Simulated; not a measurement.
# Fe3Er, PBE: a self-consistent calculation at fixed positions

Program: an electronic-structure code (development build), plane waves with its own PAW datasets. The cell is a known structure type with other elements put in, at an estimated volume. It was generated, and needn't be a real material.

## Input

Lengths are in Å, energies in eV and positions fractional. Keys for the starting density, mixing and convergence are left out.

```yaml
crystal:
  lattice:
    - [3.87242968, 0.0, 0.0]
    - [0.0, 3.87242968, 0.0]
    - [0.0, 0.0, 3.87242968]
  symmetry: { detect: false, time_reversal: true }
  atoms:
    - { symbol: Fe, position: [0.0, 0.5, 0.5], spin: 4.0 }
    - { symbol: Fe, position: [0.5, 0.0, 0.5], spin: 4.0 }
    - { symbol: Fe, position: [0.5, 0.5, 0.0], spin: 4.0 }
    - { symbol: Er, position: [0.0, 0.0, 0.0], spin: 3.0 }
kpoints:
  mp_grid: { grid: [5, 5, 5], shift: [0.0, 0.0, 0.0] }
magnetization:
  spin_polarized: true
scf:
  occupations: { method: gaussian, width: 0.0346 }
  lower_state_search: standard
hamiltonian:
  pseudopotentials: { kind: paw }
  xc: pbe
basis:
  ecutwfc: 420
```

## Result

- Free energy: -25527.4946 eV per cell, -6381.8737 eV per atom (its zero depends on the PAW datasets)
- Energy extrapolated to zero smearing: -25527.4930 eV per cell
- Valence electrons: 70
- k-points at the start of the run: 63
- Spin: collinear
- Total spin moment of the cell: about 9.4 μB

Electrons near each atom are the smooth valence density's integral over a sphere (radii in Å: Fe 1.40, Er 1.40). The spheres may overlap, only waves up to 11 Å⁻¹ are summed, and the values aren't ionic charges. The spin moments are the program's own, from other spheres that don't overlap.

| Atom | Electrons | Spin moment, μB |
|---|---|---|
| Fe 1 | 15.66 | 2.40 |
| Fe 2 | 15.66 | 2.40 |
| Fe 3 | 15.66 | 2.40 |
| Er 4 | 20.41 | 2.58 |

Long-wave Fourier components of the smooth valence density, as its integral over the cell times exp(-iG·r), in electrons:

| h k l | d, Å | Re | Im |
|---|---|---|---|
| 0 0 1 | 3.872 | 3.82 | 0.00 |
| 0 1 0 | 3.872 | 3.82 | 0.00 |
| 1 0 0 | 3.872 | 3.82 | 0.00 |
| 0 1 1 | 2.738 | 2.78 | 0.00 |
| 0 1 -1 | 2.738 | 2.77 | 0.00 |
| 1 0 1 | 2.738 | 2.78 | 0.00 |
| 1 0 -1 | 2.738 | 2.77 | 0.00 |
| 1 1 0 | 2.738 | 2.78 | 0.00 |
| 1 -1 0 | 2.738 | 2.77 | 0.00 |
| 1 1 1 | 2.236 | 39.2 | 0.00 |
| 1 1 -1 | 2.236 | 39.1 | 0.00 |
| 1 -1 1 | 2.236 | 39.1 | 0.00 |
| 1 -1 -1 | 2.236 | 39.1 | 0.00 |
| 0 0 2 | 1.936 | 34.0 | 0.00 |

This state isn't known to be the ground state. An open f shell has many self-consistent states, and a run often ends in a higher one.
